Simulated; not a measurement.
# Cs4Zr2S6, LDA with spin-orbit coupling: a self-consistent calculation at fixed positions

Program: an electronic-structure code (development build), plane waves with its own PAW datasets. The cell is a known structure type with other elements put in, then strained and with its atoms displaced. It was generated, and needn't be a real material.

## Input

Lengths are in Å, energies in eV and positions fractional. Keys for the starting density, mixing and convergence are left out.

```yaml
crystal:
  lattice:
    - [6.229731, 4.687721, 0.24243]
    - [6.251066, -4.717057, 0.005242]
    - [-0.135171, -0.178003, -6.801129]
  atoms:
    - { symbol: Cs, position: [0.492851, 0.195089, 0.747031] }
    - { symbol: Cs, position: [0.502062, 0.80569, 0.257188] }
    - { symbol: Cs, position: [0.181015, 0.496525, 0.255224] }
    - { symbol: Cs, position: [0.813245, 0.515105, 0.763553] }
    - { symbol: Zr, position: [0.086408, 0.89709, 0.760578] }
    - { symbol: Zr, position: [0.911738, 0.070242, 0.25873] }
    - { symbol: S, position: [0.156186, 0.131457, 0.990919] }
    - { symbol: S, position: [0.863088, 0.860145, 0.487556] }
    - { symbol: S, position: [0.873746, 0.862064, 0.005559] }
    - { symbol: S, position: [0.139002, 0.156449, 0.49095] }
    - { symbol: S, position: [0.342784, 0.665698, 0.755808] }
    - { symbol: S, position: [0.652847, 0.340654, 0.24764] }
kpoints:
  mp_grid: { grid: [3, 3, 3], shift: [0.0, 0.0, 0.5] }
magnetization:
  noncollinear: true
  spin_orbit: true
scf:
  occupations: { method: fermi_dirac }
hamiltonian:
  pseudopotentials: { kind: paw_fr }
  xc: lda
basis:
  ecutwfc: 420
```

## Result

- Free energy: -35427.4028 eV per cell, -2952.2836 eV per atom (its zero depends on the PAW datasets)
- Energy extrapolated to zero smearing: -35427.4026 eV per cell
- Valence electrons: 96
- k-points at the start of the run: 14
- Spin: spinor wavefunctions, with every site's spin moment under 0.01 μB

Electrons near each atom are the smooth valence density's integral over a sphere (radii in Å: Cs 1.40, Zr 1.40, S 1.32). The spheres may overlap, only waves up to 11 Å⁻¹ are summed, and the values aren't ionic charges.

| Atom | Electrons |
|---|---|
| Cs 1 | 6.68 |
| Cs 2 | 6.67 |
| Cs 3 | 6.68 |
| Cs 4 | 6.67 |
| Zr 5 | 10.11 |
| Zr 6 | 10.10 |
| S 7 | 5.27 |
| S 8 | 5.44 |
| S 9 | 5.43 |
| S 10 | 5.28 |
| S 11 | 5.33 |
| S 12 | 5.22 |

Long-wave Fourier components of the smooth valence density, as its integral over the cell times exp(-iG·r), in electrons:

| h k l | d, Å | Re | Im |
|---|---|---|---|
| 0 1 0 | 7.527 | 16.0 | 2.13 |
| 1 0 0 | 7.482 | 16.6 | -0.85 |
| 0 0 1 | 6.790 | 0.33 | -0.67 |
| 1 1 0 | 6.237 | 14.7 | 2.27 |
| 1 0 -1 | 5.199 | -6.87 | -0.14 |
| 0 1 1 | 5.085 | -6.35 | -0.04 |
| 0 1 -1 | 4.999 | 6.54 | 2.02 |
| 1 0 1 | 4.873 | 7.27 | -0.91 |
| 1 -1 0 | 4.698 | 14.4 | -1.84 |
| 1 1 -1 | 4.687 | 0.32 | -0.20 |
| 1 1 1 | 4.505 | 1.38 | -0.64 |
| 1 -1 -1 | 3.960 | -23.8 | -1.28 |
| 1 2 0 | 3.811 | 6.78 | 3.66 |
| 2 1 0 | 3.793 | 4.05 | 2.97 |

This state isn't known to be the ground state.
